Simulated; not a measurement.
# Zn5Ge3La2, RPBE: a self-consistent calculation at fixed positions

Program: an electronic-structure code (development build), plane waves with its own PAW datasets. The cell is a crystal's, with a point defect. It was generated, and needn't be a real material.

## Input

Lengths are in Å, energies in eV and positions fractional. Keys for the starting density, mixing and convergence are left out.

```yaml
crystal:
  lattice:
    - [7.83274, 0.069199, 0.010164]
    - [-3.856442, 6.652907, -0.074996]
    - [0.005471, -0.043457, 4.143045]
  atoms:
    - { symbol: Zn, position: [0.19295, 0.008038, 0.001151] }
    - { symbol: Zn, position: [0.813049, 0.815947, 0.006272] }
    - { symbol: Zn, position: [0.98791, 0.176194, 0.009978] }
    - { symbol: Ge, position: [0.381936, 0.001128, 0.488983] }
    - { symbol: Ge, position: [0.620396, 0.622379, 0.504537] }
    - { symbol: Ge, position: [0.994354, 0.373596, 0.493695] }
    - { symbol: La, position: [0.330569, 0.662334, 0.014292] }
    - { symbol: La, position: [0.659981, 0.336684, 0.995107] }
    - { symbol: Zn, position: [0.71479, 0.003586, 0.503053] }
    - { symbol: Zn, position: [0.288884, 0.283603, 0.489885] }
kpoints:
  mp_grid: { grid: [3, 3, 4], shift: [0.5, 0.0, 0.0] }
magnetization:
  spin_polarized: false
scf:
  occupations: { method: fermi_dirac, width: 0.0559 }
  lower_state_search: "off"
hamiltonian:
  pseudopotentials: { kind: paw }
  xc: rpbe
basis:
  ecutwfc: 420
```

## Result

- Free energy: -42047.6162 eV per cell, -4204.7616 eV per atom (its zero depends on the PAW datasets)
- Energy extrapolated to zero smearing: -42047.5942 eV per cell
- Valence electrons: 124
- k-points at the start of the run: 19
- Spin: not polarised

Electrons near each atom are the smooth valence density's integral over a sphere (radii in Å: Zn 1.40, Ge 1.40, La 1.40). The spheres may overlap, only waves up to 11 Å⁻¹ are summed, and the values aren't ionic charges.

| Atom | Electrons |
|---|---|
| Zn 1 | 11.37 |
| Zn 2 | 11.38 |
| Zn 3 | 11.47 |
| Ge 4 | 13.10 |
| Ge 5 | 13.10 |
| Ge 6 | 13.06 |
| La 7 | 8.19 |
| La 8 | 8.22 |
| Zn 9 | 11.27 |
| Zn 10 | 11.24 |

Long-wave Fourier components of the smooth valence density, as its integral over the cell times exp(-iG·r), in electrons:

| h k l | d, Å | Re | Im |
|---|---|---|---|
| 1 0 0 | 6.811 | -0.85 | 1.08 |
| 1 -1 0 | 6.706 | 13.9 | 10.6 |
| 0 1 0 | 6.686 | 14.7 | -11.7 |
| 0 0 1 | 4.142 | -12.0 | -2.78 |
| 2 -1 0 | 3.916 | -15.5 | 24.4 |
| 1 1 0 | 3.904 | -12.8 | -23.1 |
| 1 -2 0 | 3.844 | -6.59 | -17.6 |
| 0 1 -1 | 3.555 | 9.68 | 9.69 |
| 1 0 -1 | 3.552 | 21.4 | 0.44 |
| 1 -1 1 | 3.545 | 10.1 | -8.54 |
| 1 0 1 | 3.526 | 18.1 | -0.72 |
| 1 -1 -1 | 3.504 | 8.90 | -8.64 |
| 0 1 1 | 3.489 | 8.22 | 8.26 |
| 2 0 0 | 3.405 | -13.0 | 2.66 |

This state isn't known to be the ground state.
